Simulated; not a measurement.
# K3Mn2F8, PBE: a self-consistent calculation at fixed positions

Program: an electronic-structure code (development build), plane waves with its own PAW datasets. The cell is a known structure type with other elements put in, then strained and with its atoms displaced. It was generated, and needn't be a real material.

## Input

Lengths are in Å, energies in eV and positions fractional. Keys for the starting density, mixing and convergence are left out.

```yaml
crystal:
  lattice:
    - [5.865195, -0.180922, 0.061599]
    - [-2.907724, 1.563447, 7.350109]
    - [3.089281, -5.217533, 0.194115]
  atoms:
    - { symbol: K, position: [0.946021, 0.984596, 0.027594] }
    - { symbol: Mn, position: [0.391055, 0.203477, 0.432613] }
    - { symbol: Mn, position: [0.648799, 0.794384, 0.585332] }
    - { symbol: K, position: [0.132843, 0.612937, 0.235051] }
    - { symbol: K, position: [0.761698, 0.349571, 0.817498] }
    - { symbol: F, position: [0.713299, 0.706202, 0.274501] }
    - { symbol: F, position: [0.260938, 0.714328, 0.724781] }
    - { symbol: F, position: [0.695614, 0.710555, 0.776198] }
    - { symbol: F, position: [0.749752, 0.32857, 0.328819] }
    - { symbol: F, position: [0.27853, 0.318627, 0.79077] }
    - { symbol: F, position: [0.24538, 0.314565, 0.273778] }
    - { symbol: F, position: [0.339094, 0.986041, 0.353672] }
    - { symbol: F, position: [0.693871, 0.011599, 0.656947] }
kpoints:
  mp_grid: { grid: [4, 3, 4], shift: [0.5, 0.0, 0.0] }
magnetization:
  spin_polarized: false
scf:
  occupations: { method: fermi_dirac }
  lower_state_search: "off"
hamiltonian:
  pseudopotentials: { kind: paw }
  xc: pbe
basis:
  ecutwfc: 420
```

## Result

- Free energy: -18880.9404 eV per cell, -1452.3800 eV per atom (its zero depends on the PAW datasets)
- Energy extrapolated to zero smearing: -18880.7536 eV per cell
- Valence electrons: 113
- k-points at the start of the run: 24
- Spin: not polarised

Electrons near each atom are the smooth valence density's integral over a sphere (radii in Å: K 1.40, Mn 1.40, F 0.96). The spheres may overlap, only waves up to 11 Å⁻¹ are summed, and the values aren't ionic charges.

| Atom | Electrons |
|---|---|
| K 1 | 7.81 |
| Mn 2 | 15.91 |
| Mn 3 | 17.34 |
| K 4 | 7.84 |
| K 5 | 7.82 |
| F 6 | 6.81 |
| F 7 | 6.69 |
| F 8 | 6.79 |
| F 9 | 6.72 |
| F 10 | 6.69 |
| F 11 | 6.65 |
| F 12 | 6.83 |
| F 13 | 6.84 |

Long-wave Fourier components of the smooth valence density, as its integral over the cell times exp(-iG·r), in electrons:

| h k l | d, Å | Re | Im |
|---|---|---|---|
| 0 1 0 | 7.423 | 4.61 | 0.88 |
| 0 0 1 | 5.052 | -23.1 | 0.26 |
| 1 -1 1 | 5.028 | -18.0 | 5.70 |
| 1 0 0 | 4.821 | -16.3 | 6.13 |
| 1 0 1 | 4.816 | 8.63 | -6.17 |
| 1 -1 0 | 4.552 | 13.0 | 1.46 |
| 0 1 -1 | 4.540 | 4.48 | -1.72 |
| 0 1 1 | 3.889 | -19.4 | 2.63 |
| 1 -2 1 | 3.720 | -18.3 | 4.74 |
| 0 2 0 | 3.712 | -30.1 | 6.27 |
| 1 1 0 | 3.674 | -24.4 | 5.02 |
| 1 1 1 | 3.471 | 24.0 | 5.39 |
| 1 -2 0 | 3.337 | 26.5 | -1.33 |
| 0 2 -1 | 3.259 | 23.5 | 7.84 |

This state isn't known to be the ground state.
